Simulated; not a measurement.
# HCu2S4, r2SCAN: a self-consistent calculation at fixed positions

Program: an electronic-structure code (development build), plane waves with its own PAW datasets. The cell is a known structure type with other elements put in, then strained and with its atoms displaced. It was generated, and needn't be a real material.

## Input

Lengths are in Å, energies in eV and positions fractional. Keys for the starting density, mixing and convergence are left out.

```yaml
crystal:
  lattice:
    - [-0.111487, 5.355496, -0.011462]
    - [5.514104, -0.111487, 0.110429]
    - [2.599194, 2.632604, -4.943231]
  atoms:
    - { symbol: H, position: [0.017921, 0.009686, 0.993974] }
    - { symbol: Cu, position: [0.993682, 0.493556, 0.000695] }
    - { symbol: Cu, position: [0.482212, 0.9911, 0.00659] }
    - { symbol: S, position: [0.374031, 0.352185, 0.766171] }
    - { symbol: S, position: [0.649152, 0.122845, 0.239321] }
    - { symbol: S, position: [0.893722, 0.874404, 0.768989] }
    - { symbol: S, position: [0.121006, 0.63683, 0.238506] }
kpoints:
  mp_grid: { grid: [4, 4, 4], shift: [0.5, 0.0, 0.0] }
magnetization:
  spin_polarized: false
scf:
  occupations: { method: gaussian, width: 0.0159 }
  lower_state_search: "off"
hamiltonian:
  pseudopotentials: { kind: paw }
  xc: r2scan
basis:
  ecutwfc: 500
```

## Result

- Free energy: -16897.9407 eV per cell, -2413.9915 eV per atom (its zero depends on the PAW datasets)
- Energy extrapolated to zero smearing: -16897.9403 eV per cell
- Valence electrons: 63
- k-points at the start of the run: 32
- Spin: not polarised

Electrons near each atom are the smooth valence density's integral over a sphere (radii in Å: H 0.66, Cu 1.40, S 1.32). The spheres may overlap, only waves up to 11 Å⁻¹ are summed, and the values aren't ionic charges.

| Atom | Electrons |
|---|---|
| H 1 | 0.42 |
| Cu 2 | 18.81 |
| Cu 3 | 18.76 |
| S 4 | 5.10 |
| S 5 | 5.14 |
| S 6 | 5.08 |
| S 7 | 5.16 |

Long-wave Fourier components of the smooth valence density, as its integral over the cell times exp(-iG·r), in electrons:

| h k l | d, Å | Re | Im |
|---|---|---|---|
| 0 0 1 | 4.990 | 36.3 | -0.81 |
| 0 1 0 | 4.906 | 1.49 | 0.07 |
| 0 1 1 | 4.742 | 1.50 | -0.16 |
| 1 0 1 | 4.723 | 1.82 | -0.83 |
| 1 0 0 | 4.711 | 1.74 | -1.18 |
| 1 -1 0 | 3.919 | -31.1 | -1.63 |
| 1 1 1 | 3.762 | -30.5 | -2.81 |
| 1 -1 1 | 3.129 | -27.8 | 10.5 |
| 1 1 0 | 3.041 | -27.9 | 6.59 |
| 1 -1 -1 | 3.037 | -29.1 | -11.8 |
| 1 1 2 | 2.968 | -29.0 | -12.1 |
| 0 1 -1 | 2.900 | 0.12 | 0.60 |
| 1 0 -1 | 2.821 | 0.20 | -1.48 |
| 0 1 2 | 2.798 | 0.12 | -0.61 |

This state isn't known to be the ground state.
